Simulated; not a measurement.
# RuSc2Se4, HSE06: a self-consistent calculation at fixed positions

Program: an electronic-structure code (development build), plane waves with its own PAW datasets. The cell is a known structure type with other elements put in, then strained and with its atoms displaced. It was generated, and needn't be a real material.

## Input

Lengths are in Å, energies in eV and positions fractional. Keys for the starting density, mixing and convergence are left out.

```yaml
crystal:
  lattice:
    - [-0.06915, 3.671864, -0.066009]
    - [7.116085, -1.966093, -0.019638]
    - [3.075872, 0.049573, -5.70471]
  atoms:
    - { symbol: Ru, position: [0.016059, 0.958816, 0.027549] }
    - { symbol: Sc, position: [0.728902, 0.470967, 0.26942] }
    - { symbol: Sc, position: [0.234179, 0.507019, 0.677293] }
    - { symbol: Se, position: [0.662104, 0.319034, 0.019301] }
    - { symbol: Se, position: [0.357192, 0.727575, 0.962641] }
    - { symbol: Se, position: [0.176181, 0.215702, 0.526707] }
    - { symbol: Se, position: [0.838499, 0.759907, 0.454871] }
kpoints:
  mp_grid: { grid: [4, 2, 2], shift: [0, 0, 0] }
magnetization:
  spin_polarized: false
scf:
  occupations: { method: cold, width: 0.0126 }
hamiltonian:
  pseudopotentials: { kind: paw }
  xc: hse06
basis:
  ecutwfc: 420
```

## Result

The hybrid ran on the mesh above. Its free energy and density were then corrected to a 5×3×3 mesh, by adding the change that a PBE run showed between the two meshes.

- Free energy: -32041.2081 eV per cell, -4577.3154 eV per atom (its zero depends on the PAW datasets)
- Valence electrons: 102
- k-points at the start of the run: 12
- Spin: not polarised

Electrons near each atom are the smooth valence density's integral over a sphere (radii in Å: Ru 1.40, Sc 1.40, Se 1.40). The spheres may overlap, only waves up to 11 Å⁻¹ are summed, and the values aren't ionic charges.

| Atom | Electrons |
|---|---|
| Ru 1 | 14.86 |
| Sc 2 | 9.93 |
| Sc 3 | 9.70 |
| Se 4 | 15.24 |
| Se 5 | 15.15 |
| Se 6 | 15.23 |
| Se 7 | 15.33 |

Long-wave Fourier components of the smooth valence density, as its integral over the cell times exp(-iG·r), in electrons:

| h k l | d, Å | Re | Im |
|---|---|---|---|
| 0 1 0 | 6.202 | -8.98 | 3.79 |
| 0 1 1 | 5.808 | 6.52 | 3.46 |
| 0 0 1 | 5.679 | 8.59 | -3.29 |
| 1 -1 0 | 3.567 | 16.3 | -8.09 |
| 0 2 1 | 3.530 | 15.9 | 12.7 |
| 1 0 0 | 3.470 | 8.36 | -0.75 |
| 0 1 -1 | 3.443 | 4.19 | 4.26 |
| 0 1 2 | 3.239 | 0.62 | 2.92 |
| 1 0 1 | 3.214 | 6.17 | 0.81 |
| 1 -1 -1 | 3.170 | -6.42 | -0.38 |
| 0 2 0 | 3.101 | -18.1 | 8.94 |
| 0 2 2 | 2.904 | -33.8 | -6.81 |
| 1 -2 -1 | 2.890 | 26.3 | -0.58 |
| 1 -1 1 | 2.890 | -39.9 | -8.09 |

This state isn't known to be the ground state.
